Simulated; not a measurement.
# Co6Cs2V2, r2SCAN with spin-orbit coupling: a self-consistent calculation at fixed positions

Program: an electronic-structure code (development build), plane waves with its own PAW datasets. The cell is a known structure type with other elements put in, then strained and with its atoms displaced. It was generated, and needn't be a real material.

## Input

Lengths are in Å, energies in eV and positions fractional. Keys for the starting density, mixing and convergence are left out.

```yaml
crystal:
  lattice:
    - [3.233835, 5.594181, 0.005716]
    - [-3.238137, 5.596665, 0.01141]
    - [-0.004745, 0.008239, 5.385987]
  atoms:
    - { symbol: Co, position: [0.185053, 0.155049, 0.227568] }
    - { symbol: Co, position: [0.843215, 0.306619, 0.748291] }
    - { symbol: Co, position: [0.663643, 0.163556, 0.26537] }
    - { symbol: Co, position: [0.847872, 0.823398, 0.771652] }
    - { symbol: Co, position: [0.165837, 0.663303, 0.276134] }
    - { symbol: Co, position: [0.315669, 0.842813, 0.770878] }
    - { symbol: Cs, position: [0.35442, 0.334012, 0.759686] }
    - { symbol: Cs, position: [0.688314, 0.623077, 0.249762] }
    - { symbol: V, position: [0.982621, 0.023217, 0.004118] }
    - { symbol: V, position: [0.018549, 0.996298, 0.496599] }
kpoints:
  mp_grid: { grid: [3, 3, 4], shift: [0.0, 0.0, 0.5] }
magnetization:
  noncollinear: true
  spin_orbit: true
scf:
  occupations: { method: gaussian, width: 0.2601 }
hamiltonian:
  pseudopotentials: { kind: paw_fr }
  xc: r2scan
basis:
  ecutwfc: 500
```

## Result

- Free energy: -47944.4669 eV per cell, -4794.4467 eV per atom (its zero depends on the PAW datasets)
- Energy extrapolated to zero smearing: -47944.2796 eV per cell
- Valence electrons: 146
- k-points at the start of the run: 18
- Spin: spinor wavefunctions, with every site's spin moment under 0.01 μB

Electrons near each atom are the smooth valence density's integral over a sphere (radii in Å: Co 1.39, Cs 1.40, V 1.40). The spheres may overlap, only waves up to 11 Å⁻¹ are summed, and the values aren't ionic charges.

| Atom | Electrons |
|---|---|
| Co 1 | 16.52 |
| Co 2 | 16.75 |
| Co 3 | 16.50 |
| Co 4 | 16.40 |
| Co 5 | 16.45 |
| Co 6 | 16.55 |
| Cs 7 | 6.76 |
| Cs 8 | 6.76 |
| V 9 | 13.00 |
| V 10 | 12.83 |

Long-wave Fourier components of the smooth valence density, as its integral over the cell times exp(-iG·r), in electrons:

| h k l | d, Å | Re | Im |
|---|---|---|---|
| 0 1 0 | 5.604 | 33.5 | -2.96 |
| 1 0 0 | 5.601 | 33.4 | -2.20 |
| 1 1 0 | 5.595 | 34.2 | 0.89 |
| 0 0 1 | 5.386 | 2.47 | -0.40 |
| 0 1 1 | 3.889 | -12.2 | 0.67 |
| 1 1 1 | 3.886 | 12.3 | -0.72 |
| 1 0 1 | 3.882 | -14.8 | 4.22 |
| 1 0 -1 | 3.882 | 15.7 | -2.71 |
| 0 1 -1 | 3.877 | 18.7 | -2.59 |
| 1 1 -1 | 3.874 | -18.0 | -6.96 |
| 1 -1 0 | 3.236 | -2.37 | -4.24 |
| 1 2 0 | 3.233 | -1.83 | -5.71 |
| 2 1 0 | 3.231 | -1.75 | -0.36 |
| 0 2 0 | 2.802 | -22.9 | -6.30 |

This state isn't known to be the ground state.
